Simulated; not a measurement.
# Ca2H2Cl2, a composed functional: a self-consistent calculation at fixed positions

Program: an electronic-structure code (development build), plane waves with its own PAW datasets. The cell is strained, with displaced atoms. It was generated, and needn't be a real material.

## Input

Lengths are in Å, energies in eV and positions fractional. Keys for the starting density, mixing and convergence are left out.

```yaml
crystal:
  lattice:
    - [3.914258, 0.001159, -0.020009]
    - [0.001159, 3.862779, -0.013794]
    - [-0.035648, -0.024575, 6.959805]
  atoms:
    - { symbol: Ca, position: [0.007146, 0.575625, 0.163151] }
    - { symbol: Ca, position: [0.512411, 0.075669, 0.855215] }
    - { symbol: H, position: [0.013939, 0.048545, 0.044984] }
    - { symbol: H, position: [0.520444, 0.512078, 0.042198] }
    - { symbol: Cl, position: [0.029603, 0.568283, 0.6858] }
    - { symbol: Cl, position: [0.483628, 0.941078, 0.344659] }
kpoints:
  mp_grid: { grid: [5, 5, 3], shift: [0.5, 0.0, 0.0] }
magnetization:
  spin_polarized: false
scf:
  occupations: { method: fermi_dirac }
  lower_state_search: "off"
hamiltonian:
  pseudopotentials: { kind: paw }
  xc: { exchange: { rpw86: 0.61, b88: 0.39 }, correlation: pbe }
basis:
  ecutwfc: 420
```

## Result

- Free energy: -5881.8804 eV per cell, -980.3134 eV per atom (its zero depends on the PAW datasets)
- Energy extrapolated to zero smearing: -5881.8804 eV per cell
- Valence electrons: 36
- k-points at the start of the run: 38
- Spin: not polarised

Electrons near each atom are the smooth valence density's integral over a sphere (radii in Å: Ca 1.40, H 0.66, Cl 1.28). The spheres may overlap, only waves up to 11 Å⁻¹ are summed, and the values aren't ionic charges.

| Atom | Electrons |
|---|---|
| Ca 1 | 8.57 |
| Ca 2 | 8.40 |
| H 3 | 0.72 |
| H 4 | 0.72 |
| Cl 5 | 6.22 |
| Cl 6 | 6.25 |

Long-wave Fourier components of the smooth valence density, as its integral over the cell times exp(-iG·r), in electrons:

| h k l | d, Å | Re | Im |
|---|---|---|---|
| 0 0 1 | 6.959 | 5.77 | -0.60 |
| 1 0 0 | 3.914 | -0.04 | -1.12 |
| 0 1 0 | 3.863 | 0.05 | 3.48 |
| 0 0 2 | 3.480 | -7.36 | 0.47 |
| 1 0 -1 | 3.427 | 0.43 | 3.63 |
| 1 0 1 | 3.397 | -0.08 | -2.17 |
| 0 1 -1 | 3.388 | -4.52 | -4.27 |
| 0 1 1 | 3.367 | 4.00 | 0.31 |
| 1 1 0 | 2.750 | -12.7 | 5.23 |
| 1 -1 0 | 2.749 | -13.9 | -3.97 |
| 1 0 -2 | 2.614 | -1.31 | 14.4 |
| 0 1 -2 | 2.595 | -2.30 | -14.3 |
| 1 0 2 | 2.587 | -2.59 | -13.2 |
| 0 1 2 | 2.576 | 5.63 | 10.4 |

This state isn't known to be the ground state.
